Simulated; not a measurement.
# AgO2, PBE: a self-consistent calculation at fixed positions

Program: an electronic-structure code (development build), plane waves with its own PAW datasets. The cell is a known structure type with other elements put in, then strained and with its atoms displaced. It was generated, and needn't be a real material.

## Input

Lengths are in Å, energies in eV and positions fractional. Keys for the starting density, mixing and convergence are left out.

```yaml
crystal:
  lattice:
    - [0.017811, 2.621661, 2.604616]
    - [2.575602, 0.042555, 2.579872]
    - [2.608931, 2.630245, 0.009227]
  atoms:
    - { symbol: Ag, position: [0.004055, 0.028138, 0.977808] }
    - { symbol: O, position: [0.227337, 0.254366, 0.265892] }
    - { symbol: O, position: [0.75969, 0.745669, 0.751787] }
kpoints:
  mp_grid: { grid: [6, 6, 6], shift: [0.5, 0.0, 0.0] }
magnetization:
  spin_polarized: false
scf:
  occupations: { method: fermi_dirac }
  lower_state_search: "off"
hamiltonian:
  pseudopotentials: { kind: paw }
  xc: pbe
basis:
  ecutwfc: 420
```

## Result

- Free energy: -8718.8520 eV per cell, -2906.2840 eV per atom (its zero depends on the PAW datasets)
- Energy extrapolated to zero smearing: -8718.7815 eV per cell
- Valence electrons: 31
- k-points at the start of the run: 108
- Spin: not polarised

Electrons near each atom are the smooth valence density's integral over a sphere (radii in Å: Ag 1.40, O 0.95). The spheres may overlap, only waves up to 11 Å⁻¹ are summed, and the values aren't ionic charges.

| Atom | Electrons |
|---|---|
| Ag 1 | 18.05 |
| O 2 | 5.43 |
| O 3 | 5.43 |

Long-wave Fourier components of the smooth valence density, as its integral over the cell times exp(-iG·r), in electrons:

| h k l | d, Å | Re | Im |
|---|---|---|---|
| 1 1 1 | 3.019 | 12.2 | -0.78 |
| 0 0 1 | 3.005 | 12.0 | 1.73 |
| 1 0 0 | 2.992 | 13.3 | -0.27 |
| 0 1 0 | 2.954 | 11.9 | -2.15 |
| 1 0 1 | 2.604 | 3.24 | 1.39 |
| 1 1 0 | 2.587 | 3.07 | -2.55 |
| 0 1 1 | 2.583 | 3.29 | 0.02 |
| 1 1 2 | 1.852 | 12.7 | 0.21 |
| 2 1 1 | 1.848 | 12.5 | -0.53 |
| 1 0 -1 | 1.834 | 12.3 | -0.73 |
| 0 1 -1 | 1.823 | 12.1 | -2.01 |
| 1 2 1 | 1.822 | 12.2 | -1.82 |
| 1 -1 0 | 1.816 | 12.2 | 1.30 |
| 2 1 2 | 1.582 | 5.97 | 0.26 |

This state isn't known to be the ground state.
